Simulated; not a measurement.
# Tl2Au2P2Se6, PBE: a self-consistent calculation at fixed positions

Program: an electronic-structure code (development build), plane waves with its own PAW datasets. The cell is strained, with displaced atoms. It was generated, and needn't be a real material.

## Input

Lengths are in Å, energies in eV and positions fractional. Keys for the starting density, mixing and convergence are left out.

```yaml
crystal:
  lattice:
    - [6.038936, 3.569901, 0.020037]
    - [6.024328, -3.544955, -0.067888]
    - [-1.887861, -3.649625, -7.039968]
  atoms:
    - { symbol: Tl, position: [0.038239, 0.269925, 0.767402] }
    - { symbol: Tl, position: [0.941992, 0.696194, 0.203669] }
    - { symbol: Au, position: [0.207059, 0.775163, 0.996892] }
    - { symbol: Au, position: [0.712159, 0.268358, 0.993732] }
    - { symbol: P, position: [0.431702, 0.044687, 0.38414] }
    - { symbol: P, position: [0.62704, 0.995279, 0.666029] }
    - { symbol: Se, position: [0.384762, 0.260538, 0.189804] }
    - { symbol: Se, position: [0.609862, 0.781385, 0.817616] }
    - { symbol: Se, position: [0.011997, 0.780203, 0.675421] }
    - { symbol: Se, position: [0.504146, 0.662387, 0.320637] }
    - { symbol: Se, position: [0.973734, 0.208127, 0.30556] }
    - { symbol: Se, position: [0.520828, 0.288347, 0.69736] }
kpoints:
  mp_grid: { grid: [4, 3, 3], shift: [0.5, 0.0, 0.5] }
magnetization:
  spin_polarized: false
scf:
  occupations: { method: fermi_dirac }
  lower_state_search: "off"
hamiltonian:
  pseudopotentials: { kind: paw }
  xc: pbe
basis:
  ecutwfc: 420
```

## Result

- Free energy: -83510.2121 eV per cell, -6959.1843 eV per atom (its zero depends on the PAW datasets)
- Energy extrapolated to zero smearing: -83510.2002 eV per cell
- Valence electrons: 170
- k-points at the start of the run: 18
- Spin: not polarised

Electrons near each atom are the smooth valence density's integral over a sphere (radii in Å: Tl 1.40, Au 1.40, P 1.39, Se 1.40). The spheres may overlap, only waves up to 11 Å⁻¹ are summed, and the values aren't ionic charges.

| Atom | Electrons |
|---|---|
| Tl 1 | 11.13 |
| Tl 2 | 11.19 |
| Au 3 | 17.99 |
| Au 4 | 18.19 |
| P 5 | 5.31 |
| P 6 | 6.23 |
| Se 7 | 15.33 |
| Se 8 | 15.34 |
| Se 9 | 15.13 |
| Se 10 | 14.98 |
| Se 11 | 15.11 |
| Se 12 | 15.92 |

Long-wave Fourier components of the smooth valence density, as its integral over the cell times exp(-iG·r), in electrons:

| h k l | d, Å | Re | Im |
|---|---|---|---|
| 0 0 1 | 7.002 | 22.5 | 1.79 |
| 1 0 -1 | 5.909 | 12.2 | 0.42 |
| 1 1 0 | 5.831 | 17.9 | 7.99 |
| 0 1 0 | 5.820 | 0.56 | -3.13 |
| 0 1 1 | 5.362 | -9.81 | 9.03 |
| 1 0 0 | 5.277 | -6.64 | 5.47 |
| 1 1 -1 | 5.179 | 31.5 | 5.64 |
| 1 0 -2 | 4.011 | 8.75 | 5.22 |
| 1 1 1 | 4.005 | 1.36 | 1.53 |
| 0 1 -1 | 3.921 | 6.71 | -7.19 |
| 1 -1 -1 | 3.557 | -28.0 | -1.68 |
| 0 1 2 | 3.517 | -3.65 | 7.51 |
| 2 1 -1 | 3.507 | -4.90 | -0.71 |
| 0 0 2 | 3.501 | -38.6 | -0.01 |

This state isn't known to be the ground state.
